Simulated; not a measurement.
# F5Pt2, Hartree-Fock: a self-consistent calculation at fixed positions

Program: an electronic-structure code (development build), plane waves with its own PAW datasets. The cell is a crystal's, with a point defect. It was generated, and needn't be a real material.

## Input

Lengths are in Å, energies in eV and positions fractional. Keys for the starting density, mixing and convergence are left out.

```yaml
crystal:
  lattice:
    - [2.282435, -1.684301, -4.184589]
    - [-0.0563, 2.775672, -4.168606]
    - [3.252154, 1.65432, 4.23865]
  atoms:
    - { symbol: F, position: [0.926888, 0.624485, 0.792386] }
    - { symbol: F, position: [0.25207, 0.957307, 0.76265] }
    - { symbol: F, position: [0.536268, 0.297833, 0.738338] }
    - { symbol: F, position: [0.098466, 0.422188, 0.288503] }
    - { symbol: F, position: [0.426298, 0.767675, 0.291644] }
    - { symbol: Pt, position: [0.003846, 0.055694, 0.02248] }
    - { symbol: Pt, position: [0.488082, 0.46302, 0.462183] }
kpoints:
  mp_grid: { grid: [3, 3, 2], shift: [0, 0, 0] }
magnetization:
  spin_polarized: false
scf:
  occupations: { method: fermi_dirac }
hamiltonian:
  pseudopotentials: { kind: paw }
  xc: hf
basis:
  ecutwfc: 420
```

## Result

The hybrid ran on the mesh above. Its free energy and density were then corrected to a 4×5×4 mesh, by adding the change that a PBE run showed between the two meshes.

- Free energy: -28771.9398 eV per cell, -4110.2771 eV per atom (its zero depends on the PAW datasets)
- Valence electrons: 71
- k-points at the start of the run: 10
- Spin: not polarised

Electrons near each atom are the smooth valence density's integral over a sphere (radii in Å: F 0.96, Pt 1.40). The spheres may overlap, only waves up to 11 Å⁻¹ are summed, and the values aren't ionic charges.

| Atom | Electrons |
|---|---|
| F 1 | 6.81 |
| F 2 | 6.75 |
| F 3 | 6.84 |
| F 4 | 7.03 |
| F 5 | 6.83 |
| Pt 6 | 16.65 |
| Pt 7 | 17.08 |

Long-wave Fourier components of the smooth valence density, as its integral over the cell times exp(-iG·r), in electrons:

| h k l | d, Å | Re | Im |
|---|---|---|---|
| 0 0 1 | 4.704 | -1.29 | 1.43 |
| 1 1 -1 | 4.192 | 4.89 | -5.87 |
| 1 0 0 | 4.182 | -1.29 | -9.82 |
| 0 1 0 | 4.118 | -5.50 | -4.18 |
| 0 1 -1 | 3.737 | 22.1 | -6.22 |
| 1 0 -1 | 3.723 | 30.5 | 1.23 |
| 1 1 0 | 3.664 | 18.2 | -4.26 |
| 1 1 -2 | 2.776 | 20.2 | 4.43 |
| 1 0 1 | 2.746 | 17.7 | 2.72 |
| 0 1 1 | 2.704 | 20.1 | 4.29 |
| 2 1 -1 | 2.527 | 6.14 | 3.30 |
| 1 -1 0 | 2.518 | 9.70 | -4.36 |
| 1 2 -1 | 2.503 | -0.73 | -2.94 |
| 0 1 -2 | 2.393 | 7.02 | 2.33 |

This state isn't known to be the ground state.
